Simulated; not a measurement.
# Ir4Lu4Si4, r2SCAN: a self-consistent calculation at fixed positions

Program: an electronic-structure code (development build), plane waves with its own PAW datasets. The cell is a slab in vacuum. It was generated, and needn't be a real material.

## Input

Lengths are in Å, energies in eV and positions fractional. Keys for the starting density, mixing and convergence are left out.

```yaml
crystal:
  lattice:
    - [7.68285, 0.0, 0.0]
    - [-0.000448, -4.273738, 0.0]
    - [0.0, 0.0, 22.5358845]
  atoms:
    - { symbol: Ir, position: [0.435019, 0.250397, 0.58105466] }
    - { symbol: Ir, position: [0.924886, 0.794431, 0.51199173] }
    - { symbol: Ir, position: [0.054811, 0.284741, 0.42086224] }
    - { symbol: Ir, position: [0.531117, 0.742615, 0.37717623] }
    - { symbol: Lu, position: [0.637996, 0.235404, 0.47097349] }
    - { symbol: Lu, position: [0.179227, 0.799191, 0.62208069] }
    - { symbol: Lu, position: [0.796763, 0.268419, 0.62282377] }
    - { symbol: Lu, position: [0.308637, 0.753721, 0.4768605] }
    - { symbol: Si, position: [0.110812, 0.297771, 0.54391073] }
    - { symbol: Si, position: [0.597033, 0.73589, 0.55829254] }
    - { symbol: Si, position: [0.367396, 0.228426, 0.38106845] }
    - { symbol: Si, position: [0.878226, 0.807709, 0.41413868] }
kpoints:
  mp_grid: { grid: [3, 4, 1], shift: [0.5, 0.0, 0.0] }
magnetization:
  spin_polarized: false
scf:
  occupations: { method: fermi_dirac, width: 0.0281 }
  lower_state_search: "off"
hamiltonian:
  pseudopotentials: { kind: paw }
  xc: r2scan
efield:
  axis: 3
  dipole_correction: true
basis:
  ecutwfc: 500
```

## Result

- Free energy: -109328.3151 eV per cell, -9110.6929 eV per atom (its zero depends on the PAW datasets)
- Energy extrapolated to zero smearing: -109328.2930 eV per cell
- Valence electrons: 184
- k-points at the start of the run: 7
- Spin: not polarised

Electrons near each atom are the smooth valence density's integral over a sphere (radii in Å: Ir 1.40, Lu 1.40, Si 1.40). The spheres may overlap, only waves up to 11 Å⁻¹ are summed, and the values aren't ionic charges.

| Atom | Electrons |
|---|---|
| Ir 1 | 16.01 |
| Ir 2 | 16.04 |
| Ir 3 | 15.84 |
| Ir 4 | 15.88 |
| Lu 5 | 22.88 |
| Lu 6 | 22.79 |
| Lu 7 | 22.72 |
| Lu 8 | 22.89 |
| Si 9 | 3.40 |
| Si 10 | 3.45 |
| Si 11 | 3.33 |
| Si 12 | 3.57 |

Long-wave Fourier components of the smooth valence density, as its integral over the cell times exp(-iG·r), in electrons:

| h k l | d, Å | Re | Im |
|---|---|---|---|
| 0 0 1 | 22.536 | -156 | 13.8 |
| 0 0 2 | 11.268 | 89.2 | -16.6 |
| 1 0 0 | 7.683 | -7.72 | -4.47 |
| 0 0 3 | 7.512 | -17.8 | 4.29 |
| 1 0 1 | 7.272 | 8.04 | 17.2 |
| 1 0 -1 | 7.272 | 6.80 | -9.02 |
| 1 0 2 | 6.348 | -7.71 | -19.2 |
| 1 0 -2 | 6.348 | -5.59 | 13.6 |
| 0 0 4 | 5.634 | -24.8 | 17.8 |
| 1 0 3 | 5.371 | 6.80 | 8.50 |
| 1 0 -3 | 5.371 | 4.73 | -7.24 |
| 1 0 4 | 4.543 | -5.15 | 7.70 |
| 1 0 -4 | 4.543 | -4.65 | -3.15 |
| 0 0 5 | 4.507 | 27.0 | -38.9 |

This state isn't known to be the ground state.
